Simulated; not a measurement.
# As4Te6, PBE: a self-consistent calculation at fixed positions

Program: an electronic-structure code (development build), plane waves with its own PAW datasets. The cell is strained, with displaced atoms. It was generated, and needn't be a real material.

## Input

Lengths are in Å, energies in eV and positions fractional. Keys for the starting density, mixing and convergence are left out.

```yaml
crystal:
  lattice:
    - [-0.105568, 4.016486, -0.080029]
    - [7.030066, -2.196726, 0.089413]
    - [0.780893, 0.173376, -9.729917]
  atoms:
    - { symbol: As, position: [0.642083, 0.207954, 0.559111] }
    - { symbol: As, position: [0.410417, 0.78334, 0.42186] }
    - { symbol: As, position: [0.194884, 0.377227, 0.868618] }
    - { symbol: As, position: [0.754703, 0.598579, 0.144195] }
    - { symbol: Te, position: [0.056696, 0.080545, 0.703062] }
    - { symbol: Te, position: [0.984379, 0.959365, 0.287787] }
    - { symbol: Te, position: [0.756492, 0.545798, 0.645164] }
    - { symbol: Te, position: [0.237163, 0.430901, 0.32739] }
    - { symbol: Te, position: [0.372458, 0.756257, 0.957184] }
    - { symbol: Te, position: [0.605278, 0.233276, 0.049164] }
kpoints:
  mp_grid: { grid: [5, 3, 2], shift: [0.5, 0.5, 0.0] }
magnetization:
  spin_polarized: false
scf:
  occupations: { method: fermi_dirac }
  lower_state_search: "off"
hamiltonian:
  pseudopotentials: { kind: paw }
  xc: pbe
basis:
  ecutwfc: 420
```

## Result

- Free energy: -61302.9763 eV per cell, -6130.2976 eV per atom (its zero depends on the PAW datasets)
- Energy extrapolated to zero smearing: -61302.9476 eV per cell
- Valence electrons: 156
- k-points at the start of the run: 16
- Spin: not polarised

Electrons near each atom are the smooth valence density's integral over a sphere (radii in Å: As 1.40, Te 1.40). The spheres may overlap, only waves up to 11 Å⁻¹ are summed, and the values aren't ionic charges.

| Atom | Electrons |
|---|---|
| As 1 | 14.05 |
| As 2 | 13.93 |
| As 3 | 13.85 |
| As 4 | 13.89 |
| Te 5 | 14.17 |
| Te 6 | 14.12 |
| Te 7 | 14.06 |
| Te 8 | 14.11 |
| Te 9 | 14.03 |
| Te 10 | 14.04 |

Long-wave Fourier components of the smooth valence density, as its integral over the cell times exp(-iG·r), in electrons:

| h k l | d, Å | Re | Im |
|---|---|---|---|
| 0 0 1 | 9.729 | -2.72 | -4.49 |
| 0 1 0 | 6.951 | -12.9 | -6.49 |
| 0 1 1 | 5.866 | 7.69 | 0.97 |
| 0 1 -1 | 5.466 | -26.5 | 0.32 |
| 0 0 2 | 4.865 | 1.36 | -1.64 |
| 0 1 2 | 4.133 | -14.0 | 3.62 |
| 1 -1 0 | 3.912 | 5.33 | 3.51 |
| 0 1 -2 | 3.853 | 10.3 | -0.35 |
| 1 0 0 | 3.796 | -6.20 | -0.48 |
| 1 -1 1 | 3.652 | -0.24 | -3.30 |
| 1 0 1 | 3.608 | -2.76 | -1.16 |
| 1 -1 -1 | 3.607 | -0.99 | 2.20 |
| 0 2 0 | 3.475 | -5.88 | -3.25 |
| 1 0 -1 | 3.470 | -4.90 | -8.56 |

This state isn't known to be the ground state.
